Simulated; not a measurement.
# LuRu2In2, PBE: a self-consistent calculation at fixed positions

Program: an electronic-structure code (development build), plane waves with its own PAW datasets. The cell is a known structure type with other elements put in, at an estimated volume. It was generated, and needn't be a real material.

## Input

Lengths are in Å, energies in eV and positions fractional. Keys for the starting density, mixing and convergence are left out.

```yaml
crystal:
  lattice:
    - [0.0, 4.412449, 0.0]
    - [4.412449, 0.0, 0.0]
    - [2.206224, 2.206224, -5.02609]
  atoms:
    - { symbol: Lu, position: [0.0, 0.0, 0.0] }
    - { symbol: Ru, position: [0.75, 0.25, 0.5] }
    - { symbol: Ru, position: [0.25, 0.75, 0.5] }
    - { symbol: In, position: [0.278, 0.278, 0.444] }
    - { symbol: In, position: [0.722, 0.722, 0.556] }
kpoints:
  mp_grid: { grid: [5, 5, 4], shift: [0.0, 0.0, 0.0] }
magnetization:
  spin_polarized: false
scf:
  occupations: { method: fermi_dirac }
  lower_state_search: "off"
hamiltonian:
  pseudopotentials: { kind: paw }
  xc: pbe
basis:
  ecutwfc: 420
```

## Result

- Free energy: -37674.1005 eV per cell, -7534.8201 eV per atom (its zero depends on the PAW datasets)
- Energy extrapolated to zero smearing: -37674.0714 eV per cell
- Valence electrons: 83
- k-points at the start of the run: 33
- Spin: not polarised

Electrons near each atom are the smooth valence density's integral over a sphere (radii in Å: Lu 1.40, Ru 1.40, In 1.40). The spheres may overlap, only waves up to 11 Å⁻¹ are summed, and the values aren't ionic charges.

| Atom | Electrons |
|---|---|
| Lu 1 | 22.72 |
| Ru 2 | 16.21 |
| Ru 3 | 16.21 |
| In 4 | 12.95 |
| In 5 | 12.95 |

Long-wave Fourier components of the smooth valence density, as its integral over the cell times exp(-iG·r), in electrons:

| h k l | d, Å | Re | Im |
|---|---|---|---|
| 0 0 1 | 5.026 | -25.0 | 0.00 |
| 0 1 0 | 4.040 | 16.5 | 0.00 |
| 0 1 1 | 4.040 | 16.5 | 0.00 |
| 1 0 0 | 4.040 | 16.5 | 0.00 |
| 1 0 1 | 4.040 | 16.5 | 0.00 |
| 1 1 1 | 3.120 | 12.8 | 0.00 |
| 1 -1 0 | 3.120 | 12.8 | 0.00 |
| 0 1 2 | 2.668 | 22.6 | 0.00 |
| 0 1 -1 | 2.668 | 22.6 | 0.00 |
| 1 0 2 | 2.668 | 22.6 | 0.00 |
| 1 0 -1 | 2.668 | 22.6 | 0.00 |
| 1 1 0 | 2.651 | 20.5 | 0.00 |
| 1 1 2 | 2.651 | 20.5 | 0.00 |
| 1 -1 1 | 2.651 | 20.5 | 0.00 |

This state isn't known to be the ground state.
